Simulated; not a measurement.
# Ca8Ru2O6Ni2Au2, PBE: a self-consistent calculation at fixed positions

Program: an electronic-structure code (development build), plane waves with its own PAW datasets. The cell is a stack of two films. It was generated, and needn't be a real material.

## Input

Lengths are in Å, energies in eV and positions fractional. Keys for the starting density, mixing and convergence are left out.

```yaml
crystal:
  lattice:
    - [7.273884, -0.160319, 0.056432]
    - [0.113526, -5.011496, -0.064886]
    - [0.083593, 0.135734, 10.572425]
  atoms:
    - { symbol: Ca, position: [0.421189, 0.560128, 0.136235] }
    - { symbol: Ca, position: [0.932792, 0.669537, 0.289965] }
    - { symbol: Ru, position: [0.690319, 0.09848, 0.21085] }
    - { symbol: Ru, position: [0.174001, 0.128214, 0.210328] }
    - { symbol: O, position: [0.430396, 0.969305, 0.233932] }
    - { symbol: O, position: [0.949569, 0.240205, 0.186544] }
    - { symbol: O, position: [0.226685, 0.274189, 0.020903] }
    - { symbol: O, position: [0.749491, 0.743691, 0.102075] }
    - { symbol: O, position: [0.130172, 0.799938, 0.101981] }
    - { symbol: O, position: [0.623209, 0.226644, 0.019007] }
    - { symbol: Ni, position: [0.518212, 0.66933, 0.418226] }
    - { symbol: Ni, position: [0.016215, 0.69048, 0.721006] }
    - { symbol: Au, position: [0.010122, 0.202539, 0.429372] }
    - { symbol: Au, position: [0.525078, 0.217148, 0.729217] }
    - { symbol: Ca, position: [0.267843, 0.669019, 0.570077] }
    - { symbol: Ca, position: [0.760091, 0.678721, 0.86859] }
    - { symbol: Ca, position: [0.762992, 0.659395, 0.576168] }
    - { symbol: Ca, position: [0.268625, 0.669448, 0.871325] }
    - { symbol: Ca, position: [0.53435, 0.191241, 0.418194] }
    - { symbol: Ca, position: [0.030181, 0.208337, 0.735565] }
kpoints:
  mp_grid: { grid: [3, 4, 2], shift: [0.5, 0.5, 0.0] }
magnetization:
  spin_polarized: false
scf:
  occupations: { method: fermi_dirac }
  lower_state_search: "off"
hamiltonian:
  pseudopotentials: { kind: paw }
  xc: pbe
basis:
  ecutwfc: 420
```

## Result

- Free energy: -67669.0230 eV per cell, -3383.4511 eV per atom (its zero depends on the PAW datasets)
- Energy extrapolated to zero smearing: -67668.7660 eV per cell
- Valence electrons: 222
- k-points at the start of the run: 12
- Spin: not polarised

Electrons near each atom are the smooth valence density's integral over a sphere (radii in Å: Ca 1.40, Ru 1.40, O 0.95, Ni 1.38, Au 1.40). The spheres may overlap, only waves up to 11 Å⁻¹ are summed, and the values aren't ionic charges.

| Atom | Electrons |
|---|---|
| Ca 1 | 8.61 |
| Ca 2 | 8.58 |
| Ru 3 | 15.16 |
| Ru 4 | 15.78 |
| O 5 | 5.67 |
| O 6 | 5.76 |
| O 7 | 5.45 |
| O 8 | 5.49 |
| O 9 | 5.52 |
| O 10 | 5.40 |
| Ni 11 | 17.67 |
| Ni 12 | 18.04 |
| Au 13 | 17.86 |
| Au 14 | 17.72 |
| Ca 15 | 8.70 |
| Ca 16 | 8.51 |
| Ca 17 | 8.72 |
| Ca 18 | 8.53 |
| Ca 19 | 8.88 |
| Ca 20 | 8.65 |

Long-wave Fourier components of the smooth valence density, as its integral over the cell times exp(-iG·r), in electrons:

| h k l | d, Å | Re | Im |
|---|---|---|---|
| 0 0 1 | 10.569 | -14.9 | -20.0 |
| 1 0 0 | 7.268 | 2.00 | 1.52 |
| 1 0 1 | 6.035 | 2.41 | 2.49 |
| 1 0 -1 | 5.943 | -2.46 | -13.3 |
| 0 0 2 | 5.284 | -33.9 | -10.3 |
| 0 1 0 | 5.006 | -0.39 | -1.12 |
| 0 1 -1 | 4.571 | 22.8 | 21.2 |
| 0 1 1 | 4.479 | -11.1 | -27.7 |
| 1 0 2 | 4.308 | -21.3 | -9.21 |
| 1 0 -2 | 4.241 | -11.3 | 6.00 |
| 1 1 0 | 4.212 | -0.47 | 4.61 |
| 1 -1 0 | 4.039 | 3.90 | -1.61 |
| 1 1 -1 | 3.930 | 28.3 | 23.0 |
| 1 1 1 | 3.896 | -34.9 | 14.6 |

This state isn't known to be the ground state.
